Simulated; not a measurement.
# Ba2Ga2Sn2H2, a composed functional: a self-consistent calculation at fixed positions

Program: an electronic-structure code (development build), plane waves with its own PAW datasets. The cell is a crystal's, with a point defect. It was generated, and needn't be a real material.

## Input

Lengths are in Å, energies in eV and positions fractional. Keys for the starting density, mixing and convergence are left out.

```yaml
crystal:
  lattice:
    - [4.547019, 0.03396, -5.206171]
    - [-2.295969, 3.930661, -0.044634]
    - [4.489, -0.119325, 5.156244]
  atoms:
    - { symbol: Ba, position: [0.982722, 0.979666, 0.995415] }
    - { symbol: Ba, position: [0.4848, 0.98593, 0.494916] }
    - { symbol: Ga, position: [0.061033, 0.3279, 0.617806] }
    - { symbol: Sn, position: [0.543833, 0.314948, 0.095461] }
    - { symbol: H, position: [0.400533, 0.325625, 0.263301] }
    - { symbol: H, position: [0.90959, 0.35388, 0.779065] }
    - { symbol: Sn, position: [0.446633, 0.652708, 0.880988] }
    - { symbol: Ga, position: [0.939746, 0.677628, 0.387252] }
kpoints:
  mp_grid: { grid: [3, 5, 3], shift: [0.5, 0.5, 0.5] }
magnetization:
  spin_polarized: false
scf:
  occupations: { method: fermi_dirac }
  lower_state_search: "off"
hamiltonian:
  pseudopotentials: { kind: paw }
  xc:
    exchange: { pbe: { weight: 1.0, kappa: 0.765, mu: 0.1341 } }
    correlation: pbe
basis:
  ecutwfc: 420
```

## Result

- Free energy: -31142.8930 eV per cell, -3892.8616 eV per atom (its zero depends on the PAW datasets)
- Energy extrapolated to zero smearing: -31142.8594 eV per cell
- Valence electrons: 76
- k-points at the start of the run: 23
- Spin: not polarised

Electrons near each atom are the smooth valence density's integral over a sphere (radii in Å: Ba 1.40, Ga 1.40, Sn 1.40, H 0.66). The spheres may overlap, only waves up to 11 Å⁻¹ are summed, and the values aren't ionic charges.

| Atom | Electrons |
|---|---|
| Ba 1 | 7.37 |
| Ba 2 | 7.37 |
| Ga 3 | 12.14 |
| Sn 4 | 12.61 |
| H 5 | 0.73 |
| H 6 | 0.67 |
| Sn 7 | 12.51 |
| Ga 8 | 11.93 |

Long-wave Fourier components of the smooth valence density, as the integral over the cell of the density times exp(-iG·r), in electrons:

| h k l | d, Å | Re | Im |
|---|---|---|---|
| 1 0 0 | 6.284 | -1.04 | -0.67 |
| 0 0 1 | 6.137 | 1.20 | 1.65 |
| 1 0 -1 | 5.179 | -28.0 | 0.38 |
| 0 1 -1 | 4.198 | -1.92 | 0.42 |
| 1 -1 0 | 4.136 | 2.18 | -0.53 |
| 1 -1 1 | 3.944 | -11.9 | -0.99 |
| 0 1 0 | 3.908 | -9.91 | -0.94 |
| 1 0 1 | 3.879 | -11.0 | 1.64 |
| 2 0 -1 | 3.184 | -1.60 | -0.33 |
| 1 1 -1 | 3.165 | 10.7 | 1.19 |
| 0 1 -2 | 3.145 | 35.8 | 1.28 |
| 2 0 0 | 3.142 | 35.1 | 3.50 |
| 2 -1 0 | 3.130 | 12.8 | 0.42 |
| 1 0 -2 | 3.126 | 0.56 | 1.25 |

This state isn't known to be the ground state.
